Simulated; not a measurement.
# Cd2F4Bi, r2SCAN: a self-consistent calculation at fixed positions

Program: an electronic-structure code (development build), plane waves with its own PAW datasets. The cell is a crystal's, with a point defect. It was generated, and needn't be a real material.

## Input

Lengths are in Å, energies in eV and positions fractional. Keys for the starting density, mixing and convergence are left out.

```yaml
crystal:
  lattice:
    - [-2.952213, 5.893475, 2.988334]
    - [2.955774, 0.002334, 2.987227]
    - [2.961567, 2.953144, -0.003459]
  atoms:
    - { symbol: Cd, position: [0.007058, 0.976765, 0.035394] }
    - { symbol: Cd, position: [0.500187, 0.503044, 0.964277] }
    - { symbol: F, position: [0.142391, 0.404567, 0.188413] }
    - { symbol: F, position: [0.630131, 0.878803, 0.200173] }
    - { symbol: F, position: [0.378579, 0.124712, 0.833854] }
    - { symbol: F, position: [0.845926, 0.625383, 0.795317] }
    - { symbol: Bi, position: [0.74648, 0.193333, 0.439655] }
kpoints:
  mp_grid: { grid: [3, 5, 5], shift: [0.0, 0.5, 0.5] }
magnetization:
  spin_polarized: false
scf:
  occupations: { method: fermi_dirac }
  lower_state_search: "off"
hamiltonian:
  pseudopotentials: { kind: paw }
  xc: r2scan
basis:
  ecutwfc: 500
```

## Result

- Free energy: -32184.1129 eV per cell, -4597.7304 eV per atom (its zero depends on the PAW datasets)
- Energy extrapolated to zero smearing: -32184.0787 eV per cell
- Valence electrons: 83
- k-points at the start of the run: 38
- Spin: not polarised

Electrons near each atom are the smooth valence density's integral over a sphere (radii in Å: Cd 1.40, F 0.96, Bi 1.40). The spheres may overlap, only waves up to 11 Å⁻¹ are summed, and the values aren't ionic charges.

| Atom | Electrons |
|---|---|
| Cd 1 | 18.66 |
| Cd 2 | 18.67 |
| F 3 | 6.68 |
| F 4 | 6.74 |
| F 5 | 6.70 |
| F 6 | 6.77 |
| Bi 7 | 12.88 |

Long-wave Fourier components of the smooth valence density, as its integral over the cell times exp(-iG·r), in electrons:

| h k l | d, Å | Re | Im |
|---|---|---|---|
| 1 0 0 | 6.843 | -1.71 | 12.6 |
| 0 1 0 | 3.596 | 2.50 | -5.57 |
| 0 1 1 | 3.571 | -5.03 | 1.81 |
| 1 0 1 | 3.566 | 1.10 | -17.0 |
| 0 0 1 | 3.430 | 28.6 | -3.68 |
| 1 1 1 | 3.424 | 16.5 | -4.31 |
| 2 0 0 | 3.421 | 16.7 | -1.91 |
| 1 -1 0 | 3.421 | 20.9 | 0.59 |
| 1 1 0 | 2.989 | 12.5 | 5.00 |
| 1 -1 -1 | 2.958 | 12.2 | -8.91 |
| 2 0 1 | 2.949 | 12.1 | 2.28 |
| 1 0 -1 | 2.731 | -2.12 | -2.36 |
| 2 1 1 | 2.723 | 8.87 | -8.52 |
| 2 -1 0 | 2.709 | -1.22 | -7.79 |

This state isn't known to be the ground state.
